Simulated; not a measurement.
# Si4Cu4Ho4, a composed functional: a self-consistent calculation at fixed positions

Program: an electronic-structure code (development build), plane waves with its own PAW datasets. The cell is a crystal's, with a point defect. It was generated, and needn't be a real material.

## Input

Lengths are in Å, energies in eV and positions fractional. Keys for the starting density, mixing and convergence are left out.

```yaml
crystal:
  lattice:
    - [6.186737, 3.556754, -0.004758]
    - [-2.062479, 3.557158, 0.007882]
    - [4.113371, 0.009492, 7.292783]
  atoms:
    - { symbol: Si, position: [0.041177, 0.637425, 0.241168] }
    - { symbol: Cu, position: [0.532268, 0.131273, 0.257664], spin: 1.0 }
    - { symbol: Cu, position: [0.478686, 0.852872, 0.756854], spin: 1.0 }
    - { symbol: Cu, position: [0.949551, 0.371003, 0.755914], spin: 1.0 }
    - { symbol: Si, position: [0.305611, 0.363813, 0.766478] }
    - { symbol: Cu, position: [0.763573, 0.899821, 0.745639], spin: 1.0 }
    - { symbol: Si, position: [0.175062, 0.135168, 0.288602] }
    - { symbol: Si, position: [0.683776, 0.645378, 0.265015] }
    - { symbol: Ho, position: [0.025841, 0.947595, 0.979037], spin: 4.0 }
    - { symbol: Ho, position: [0.48617, 0.51033, 0.018581], spin: 4.0 }
    - { symbol: Ho, position: [0.276394, 0.728492, 0.50553], spin: 4.0 }
    - { symbol: Ho, position: [0.754366, 0.217628, 0.50224], spin: 4.0 }
kpoints:
  mp_grid: { grid: [3, 5, 3], shift: [0.5, 0.0, 0.0] }
magnetization:
  spin_polarized: true
scf:
  occupations: { method: fermi_dirac }
hamiltonian:
  pseudopotentials: { kind: paw }
  xc:
    exchange: { pbe: { weight: 1.0, kappa: 1.192, mu: 0.2059 } }
    correlation: { pbe: 1.0 }
basis:
  ecutwfc: 420
```

## Result

- Free energy: -74270.7751 eV per cell, -6189.2313 eV per atom (its zero depends on the PAW datasets)
- Energy extrapolated to zero smearing: -74270.5391 eV per cell
- Valence electrons: 176
- k-points at the start of the run: 23
- Spin: collinear
- Total spin moment of the cell: about 14.6 μB

Electrons near each atom are the smooth valence density's integral over a sphere (radii in Å: Si 1.40, Cu 1.40, Ho 1.40). The spheres may overlap, only waves up to 11 Å⁻¹ are summed, and the values aren't ionic charges. The spin moments are the program's own, from other spheres that don't overlap.

| Atom | Electrons | Spin moment, μB |
|---|---|---|
| Si 1 | 3.60 | -0.01 |
| Cu 2 | 18.85 | 0.00 |
| Cu 3 | 19.18 | 0.01 |
| Cu 4 | 18.60 | 0.01 |
| Si 5 | 3.54 | 0.00 |
| Cu 6 | 19.01 | 0.01 |
| Si 7 | 3.59 | -0.01 |
| Si 8 | 3.57 | -0.01 |
| Ho 9 | 18.94 | 3.61 |
| Ho 10 | 18.94 | 3.62 |
| Ho 11 | 18.96 | 3.61 |
| Ho 12 | 19.02 | 3.63 |

Long-wave Fourier components of the smooth valence density, as the integral over the cell of the density times exp(-iG·r), in electrons:

| h k l | d, Å | Re | Im |
|---|---|---|---|
| 0 0 1 | 7.299 | -0.79 | 31.0 |
| 1 0 0 | 6.415 | -17.4 | 16.5 |
| 1 0 1 | 6.408 | -11.6 | 13.2 |
| 1 0 -1 | 4.023 | 16.4 | -22.5 |
| 1 0 2 | 4.018 | 12.3 | -17.7 |
| 0 1 0 | 3.962 | 20.4 | 5.26 |
| 0 1 -1 | 3.954 | 17.0 | 2.15 |
| 0 0 2 | 3.650 | -9.43 | 3.47 |
| 1 -1 1 | 3.568 | 15.0 | -14.5 |
| 2 0 1 | 3.568 | 33.3 | -10.0 |
| 1 1 0 | 3.557 | 26.2 | 3.96 |
| 1 -1 0 | 3.211 | -24.2 | 22.4 |
| 2 0 0 | 3.207 | 23.9 | 10.9 |
| 2 0 2 | 3.204 | -22.7 | 0.70 |

This state isn't known to be the ground state. An open f shell has many self-consistent states, and a run often ends in a higher one.
